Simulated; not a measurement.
# Li4Se8Ga4, PBE: a self-consistent calculation at fixed positions

Program: an electronic-structure code (development build), plane waves with its own PAW datasets. The cell is disordered. It was generated, and needn't be a real material.

## Input

Lengths are in Å, energies in eV and positions fractional. Keys for the starting density, mixing and convergence are left out.

```yaml
crystal:
  lattice:
    - [6.562036, -0.243391, 0.406816]
    - [0.338412, 7.609411, 1.018992]
    - [0.629158, -0.320159, 7.72508]
  atoms:
    - { symbol: Li, position: [0.819551, 0.724562, 0.246928] }
    - { symbol: Li, position: [0.294681, 0.618653, 0.609811] }
    - { symbol: Li, position: [0.209931, 0.000602, 0.534054] }
    - { symbol: Li, position: [0.873496, 0.215479, 0.716225] }
    - { symbol: Se, position: [0.524741, 0.575998, 0.911658] }
    - { symbol: Se, position: [0.337705, 0.255015, 0.759437] }
    - { symbol: Se, position: [0.561103, 0.978953, 0.932407] }
    - { symbol: Se, position: [0.61004, 0.397087, 0.429344] }
    - { symbol: Se, position: [0.11482, 0.942978, 0.923331] }
    - { symbol: Se, position: [0.307241, 0.75095, 0.198722] }
    - { symbol: Se, position: [0.847259, 0.667711, 0.624682] }
    - { symbol: Se, position: [0.822263, 0.067059, 0.388537] }
    - { symbol: Ga, position: [0.055746, 0.424936, 0.390798] }
    - { symbol: Ga, position: [0.08837, 0.509731, 0.009897] }
    - { symbol: Ga, position: [0.297563, 0.180538, 0.176007] }
    - { symbol: Ga, position: [0.72803, 0.283056, 0.082214] }
kpoints:
  mp_grid: { grid: [3, 3, 3], shift: [0.0, 0.5, 0.0] }
magnetization:
  spin_polarized: false
scf:
  occupations: { method: fermi_dirac }
  lower_state_search: "off"
hamiltonian:
  pseudopotentials: { kind: paw }
  xc: pbe
basis:
  ecutwfc: 420
```

## Result

- Free energy: -59705.0882 eV per cell, -3731.5680 eV per atom (its zero depends on the PAW datasets)
- Energy extrapolated to zero smearing: -59704.9226 eV per cell
- Valence electrons: 192
- k-points at the start of the run: 14
- Spin: not polarised

Electrons near each atom are the smooth valence density's integral over a sphere (radii in Å: Li 1.40, Se 1.40, Ga 1.40). The spheres may overlap, only waves up to 11 Å⁻¹ are summed, and the values aren't ionic charges.

| Atom | Electrons |
|---|---|
| Li 1 | 2.34 |
| Li 2 | 2.39 |
| Li 3 | 2.34 |
| Li 4 | 2.37 |
| Se 5 | 14.73 |
| Se 6 | 14.75 |
| Se 7 | 14.69 |
| Se 8 | 14.75 |
| Se 9 | 14.72 |
| Se 10 | 14.74 |
| Se 11 | 14.72 |
| Se 12 | 14.75 |
| Ga 13 | 11.68 |
| Ga 14 | 11.64 |
| Ga 15 | 11.61 |
| Ga 16 | 11.64 |

Long-wave Fourier components of the smooth valence density, as the integral over the cell of the density times exp(-iG·r), in electrons:

| h k l | d, Å | Re | Im |
|---|---|---|---|
| 0 1 0 | 7.650 | -9.86 | -13.7 |
| 0 0 1 | 7.643 | 23.1 | -6.80 |
| 1 0 0 | 6.511 | -7.32 | -4.12 |
| 0 1 1 | 5.679 | 5.19 | 8.96 |
| 1 0 1 | 5.349 | -19.0 | -33.9 |
| 0 1 -1 | 5.170 | 23.7 | 7.47 |
| 1 1 0 | 4.963 | 4.79 | 3.87 |
| 1 -1 0 | 4.954 | -3.12 | -12.3 |
| 1 0 -1 | 4.639 | -17.7 | -18.6 |
| 1 1 1 | 4.528 | -0.20 | -30.2 |
| 1 -1 1 | 4.252 | 2.92 | 32.3 |
| 1 -1 -1 | 4.068 | -28.3 | -26.2 |
| 1 1 -1 | 3.873 | 6.00 | 12.4 |
| 0 2 0 | 3.825 | 7.85 | -6.08 |

This state isn't known to be the ground state.
